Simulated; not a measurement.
# Ti3Pd, PBE: a self-consistent calculation at fixed positions

Program: an electronic-structure code (development build), plane waves with its own PAW datasets. The cell is a known structure type with other elements put in, then strained and with its atoms displaced. It was generated, and needn't be a real material.

## Input

Lengths are in Å, energies in eV and positions fractional. Keys for the starting density, mixing and convergence are left out.

```yaml
crystal:
  lattice:
    - [3.973918, -0.000297, 0.000154]
    - [-0.000297, 3.972475, -2.0e-05]
    - [0.000154, -2.0e-05, 3.973445]
  atoms:
    - { symbol: Ti, position: [0.968976, 0.488903, 0.513732] }
    - { symbol: Ti, position: [0.466584, 0.040316, 0.532334] }
    - { symbol: Ti, position: [0.496103, 0.466339, 0.976182] }
    - { symbol: Pd, position: [0.002403, 0.031734, 0.013964] }
kpoints:
  mp_grid: { grid: [5, 5, 5], shift: [0.5, 0.5, 0.5] }
magnetization:
  spin_polarized: false
scf:
  occupations: { method: fermi_dirac }
  lower_state_search: "off"
hamiltonian:
  pseudopotentials: { kind: paw }
  xc: pbe
basis:
  ecutwfc: 420
```

## Result

- Free energy: -14472.1971 eV per cell, -3618.0493 eV per atom (its zero depends on the PAW datasets)
- Energy extrapolated to zero smearing: -14472.0993 eV per cell
- Valence electrons: 54
- k-points at the start of the run: 63
- Spin: not polarised

Electrons near each atom are the smooth valence density's integral over a sphere (radii in Å: Ti 1.40, Pd 1.40). The spheres may overlap, only waves up to 11 Å⁻¹ are summed, and the values aren't ionic charges.

| Atom | Electrons |
|---|---|
| Ti 1 | 11.09 |
| Ti 2 | 11.15 |
| Ti 3 | 11.16 |
| Pd 4 | 17.56 |

Long-wave Fourier components of the smooth valence density, as its integral over the cell times exp(-iG·r), in electrons:

| h k l | d, Å | Re | Im |
|---|---|---|---|
| 1 0 0 | 3.974 | 5.06 | -0.55 |
| 0 0 1 | 3.973 | 5.10 | 2.69 |
| 0 1 0 | 3.973 | 4.71 | -7.51 |
| 1 0 1 | 2.810 | 4.22 | -3.06 |
| 1 0 -1 | 2.810 | 3.86 | 2.53 |
| 1 -1 0 | 2.810 | 4.61 | -3.24 |
| 0 1 -1 | 2.809 | 3.97 | -0.19 |
| 0 1 1 | 2.809 | 4.86 | -2.63 |
| 1 1 0 | 2.809 | 3.95 | -2.23 |
| 1 -1 1 | 2.294 | 25.6 | 2.36 |
| 1 -1 -1 | 2.294 | 23.8 | 5.19 |
| 1 1 1 | 2.294 | 24.7 | -0.88 |
| 1 1 -1 | 2.294 | 25.3 | 2.19 |
| 2 0 0 | 1.987 | 20.8 | 3.74 |

This state isn't known to be the ground state.
